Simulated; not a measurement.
# Ge2SiLi4, PBE: a self-consistent calculation at fixed positions

Program: an electronic-structure code (development build), plane waves with its own PAW datasets. The cell is a known structure type with other elements put in, at an estimated volume. It was generated, and needn't be a real material.

## Input

Lengths are in Å, energies in eV and positions fractional. Keys for the starting density, mixing and convergence are left out.

```yaml
crystal:
  lattice:
    - [4.641368, 0.0, 0.0]
    - [-2.320684, 4.01955, 0.0]
    - [-2.320684, 1.33985, 6.354469]
  atoms:
    - { symbol: Ge, position: [0.40695, 0.59305, 0.22085] }
    - { symbol: Ge, position: [0.26645, 0.73355, 0.79935] }
    - { symbol: Si, position: [0.1244, 0.8756, 0.3732] }
    - { symbol: Li, position: [0.836, 0.164, 0.508] }
    - { symbol: Li, position: [0.7006, 0.2994, 0.1018] }
    - { symbol: Li, position: [0.9967, 0.0033, 0.9901] }
    - { symbol: Li, position: [0.541, 0.459, 0.623] }
kpoints:
  mp_grid: { grid: [5, 5, 3], shift: [0.0, 0.0, 0.0] }
magnetization:
  spin_polarized: false
scf:
  occupations: { method: fermi_dirac }
  lower_state_search: "off"
hamiltonian:
  pseudopotentials: { kind: paw }
  xc: pbe
basis:
  ecutwfc: 420
```

## Result

- Free energy: -10045.4100 eV per cell, -1435.0586 eV per atom (its zero depends on the PAW datasets)
- Energy extrapolated to zero smearing: -10045.3699 eV per cell
- Valence electrons: 44
- k-points at the start of the run: 24
- Spin: not polarised

Electrons near each atom are the smooth valence density's integral over a sphere (radii in Å: Ge 1.40, Si 1.40, Li 1.40). The spheres may overlap, only waves up to 11 Å⁻¹ are summed, and the values aren't ionic charges.

| Atom | Electrons |
|---|---|
| Ge 1 | 12.82 |
| Ge 2 | 12.77 |
| Si 3 | 3.07 |
| Li 4 | 2.64 |
| Li 5 | 2.62 |
| Li 6 | 2.75 |
| Li 7 | 2.69 |

Long-wave Fourier components of the smooth valence density, as its integral over the cell times exp(-iG·r), in electrons:

| h k l | d, Å | Re | Im |
|---|---|---|---|
| 0 0 1 | 6.354 | 4.30 | -1.94 |
| 0 1 0 | 3.933 | -8.47 | 14.0 |
| 1 0 0 | 3.933 | -8.47 | -14.0 |
| 1 -1 -1 | 3.933 | -8.47 | 14.0 |
| 0 1 1 | 3.704 | -5.08 | 10.1 |
| 1 0 -1 | 3.704 | -5.08 | -10.1 |
| 1 -1 0 | 3.704 | -5.07 | 10.1 |
| 0 0 2 | 3.177 | -13.2 | -0.16 |
| 0 1 -1 | 3.073 | 3.47 | -1.83 |
| 1 0 1 | 3.073 | 3.47 | 1.83 |
| 1 -1 -2 | 3.073 | 3.46 | -1.83 |
| 0 1 2 | 2.766 | 4.12 | -9.13 |
| 1 0 -2 | 2.766 | 4.12 | 9.13 |
| 1 -1 1 | 2.766 | 4.13 | -9.11 |

This state isn't known to be the ground state.
